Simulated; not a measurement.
# Tl4Zr2S6, PBE: a self-consistent calculation at fixed positions

Program: an electronic-structure code (development build), plane waves with its own PAW datasets. The cell is strained, with displaced atoms. It was generated, and needn't be a real material.

## Input

Lengths are in Å, energies in eV and positions fractional. Keys for the starting density, mixing and convergence are left out.

```yaml
crystal:
  lattice:
    - [7.980202, -0.059012, -0.006334]
    - [-0.028068, 3.689378, -0.122687]
    - [-1.355983, -0.322019, 9.797377]
  atoms:
    - { symbol: Tl, position: [0.068859, 0.243846, 0.657293] }
    - { symbol: Tl, position: [0.941641, 0.743298, 0.33514] }
    - { symbol: Tl, position: [0.764191, 0.230286, 0.011003] }
    - { symbol: Tl, position: [0.251946, 0.759157, 0.993619] }
    - { symbol: Zr, position: [0.422194, 0.260683, 0.347837] }
    - { symbol: Zr, position: [0.586754, 0.758306, 0.673579] }
    - { symbol: S, position: [0.134734, 0.242743, 0.185215] }
    - { symbol: S, position: [0.859201, 0.778836, 0.815391] }
    - { symbol: S, position: [0.444452, 0.259363, 0.794908] }
    - { symbol: S, position: [0.545795, 0.733881, 0.214407] }
    - { symbol: S, position: [0.685035, 0.226486, 0.514343] }
    - { symbol: S, position: [0.29918, 0.761884, 0.475563] }
kpoints:
  mp_grid: { grid: [3, 5, 2], shift: [0.5, 0.5, 0.5] }
magnetization:
  spin_polarized: false
scf:
  occupations: { method: fermi_dirac }
  lower_state_search: "off"
hamiltonian:
  pseudopotentials: { kind: paw }
  xc: pbe
basis:
  ecutwfc: 420
```

## Result

- Free energy: -59567.9434 eV per cell, -4963.9953 eV per atom (its zero depends on the PAW datasets)
- Energy extrapolated to zero smearing: -59567.9408 eV per cell
- Valence electrons: 112
- k-points at the start of the run: 15
- Spin: not polarised

Electrons near each atom are the smooth valence density's integral over a sphere (radii in Å: Tl 1.40, Zr 1.40, S 1.32). The spheres may overlap, only waves up to 11 Å⁻¹ are summed, and the values aren't ionic charges.

| Atom | Electrons |
|---|---|
| Tl 1 | 11.16 |
| Tl 2 | 11.19 |
| Tl 3 | 11.22 |
| Tl 4 | 11.21 |
| Zr 5 | 10.09 |
| Zr 6 | 10.03 |
| S 7 | 5.32 |
| S 8 | 5.38 |
| S 9 | 5.36 |
| S 10 | 5.37 |
| S 11 | 5.45 |
| S 12 | 5.46 |

Long-wave Fourier components of the smooth valence density, as the integral over the cell of the density times exp(-iG·r), in electrons:

| h k l | d, Å | Re | Im |
|---|---|---|---|
| 0 0 1 | 9.780 | -3.92 | -0.38 |
| 1 0 0 | 7.902 | -3.03 | -0.61 |
| 1 0 -1 | 6.612 | 8.01 | 1.68 |
| 1 0 1 | 5.768 | -2.23 | -0.07 |
| 0 0 2 | 4.890 | -2.25 | 1.12 |
| 1 0 -2 | 4.443 | -1.14 | 0.62 |
| 2 0 0 | 3.951 | 1.65 | 0.28 |
| 1 0 2 | 3.922 | 0.98 | -2.91 |
| 2 0 -1 | 3.854 | -31.8 | 3.92 |
| 0 1 0 | 3.683 | 2.35 | 0.02 |
| 0 1 -1 | 3.525 | -1.25 | -0.82 |
| 2 0 1 | 3.499 | -9.16 | 1.17 |
| 0 1 1 | 3.373 | 3.08 | 2.63 |
| 1 -1 0 | 3.369 | -1.18 | 1.45 |

This state isn't known to be the ground state.
